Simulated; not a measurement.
# S8Si4, PBE: a self-consistent calculation at fixed positions

Program: an electronic-structure code (development build), plane waves with its own PAW datasets. The cell is strained, with displaced atoms. It was generated, and needn't be a real material.

## Input

Lengths are in Å, energies in eV and positions fractional. Keys for the starting density, mixing and convergence are left out.

```yaml
crystal:
  lattice:
    - [-4.904679, 2.859954, 8.479912]
    - [0.004098, -5.769106, 0.018783]
    - [4.981437, 2.871666, 2.866712]
  atoms:
    - { symbol: S, position: [0.440461, 0.353125, 0.67954] }
    - { symbol: S, position: [0.942331, 0.837255, 0.176911] }
    - { symbol: S, position: [0.059228, 0.155402, 0.822753] }
    - { symbol: S, position: [0.561922, 0.644739, 0.32127] }
    - { symbol: S, position: [0.196121, 0.51634, 0.423142] }
    - { symbol: S, position: [0.688419, 0.011687, 0.922143] }
    - { symbol: S, position: [0.303704, 0.983107, 0.07184] }
    - { symbol: S, position: [0.807545, 0.469593, 0.573565] }
    - { symbol: Si, position: [0.126994, 0.121522, 0.129377] }
    - { symbol: Si, position: [0.625588, 0.625771, 0.630631] }
    - { symbol: Si, position: [0.377193, 0.371444, 0.365438] }
    - { symbol: Si, position: [0.874261, 0.877698, 0.877692] }
kpoints:
  mp_grid: { grid: [2, 4, 3], shift: [0.0, 0.5, 0.0] }
magnetization:
  spin_polarized: false
scf:
  occupations: { method: fermi_dirac }
  lower_state_search: "off"
hamiltonian:
  pseudopotentials: { kind: paw }
  xc: pbe
basis:
  ecutwfc: 420
```

## Result

- Free energy: -9767.2726 eV per cell, -813.9394 eV per atom (its zero depends on the PAW datasets)
- Energy extrapolated to zero smearing: -9767.2726 eV per cell
- Valence electrons: 64
- k-points at the start of the run: 12
- Spin: not polarised

Electrons near each atom are the smooth valence density's integral over a sphere (radii in Å: S 1.32, Si 1.40). The spheres may overlap, only waves up to 11 Å⁻¹ are summed, and the values aren't ionic charges.

| Atom | Electrons |
|---|---|
| S 1 | 5.37 |
| S 2 | 5.34 |
| S 3 | 5.33 |
| S 4 | 5.39 |
| S 5 | 5.41 |
| S 6 | 5.42 |
| S 7 | 5.47 |
| S 8 | 5.34 |
| Si 9 | 3.84 |
| Si 10 | 3.84 |
| Si 11 | 3.84 |
| Si 12 | 3.68 |

Long-wave Fourier components of the smooth valence density, as its integral over the cell times exp(-iG·r), in electrons:

| h k l | d, Å | Re | Im |
|---|---|---|---|
| 1 0 0 | 9.803 | -0.13 | -0.09 |
| 0 0 1 | 5.754 | 0.25 | -0.02 |
| 0 1 0 | 5.001 | -0.48 | -0.20 |
| 1 -1 0 | 4.991 | 16.1 | -0.23 |
| 0 1 -1 | 4.985 | 15.5 | 0.20 |
| 1 -1 1 | 4.974 | -0.50 | -0.56 |
| 1 0 -1 | 4.963 | 13.0 | -0.05 |
| 1 0 1 | 4.962 | -0.25 | -0.38 |
| 2 0 0 | 4.902 | -0.45 | -0.34 |
| 1 1 0 | 4.062 | 0.03 | -0.12 |
| 1 1 -1 | 4.053 | -0.87 | -0.05 |
| 2 -1 0 | 4.045 | -0.51 | -0.58 |
| 2 -1 1 | 4.035 | -0.65 | -0.11 |
| 2 0 -1 | 3.732 | 0.17 | -0.37 |

This state isn't known to be the ground state.
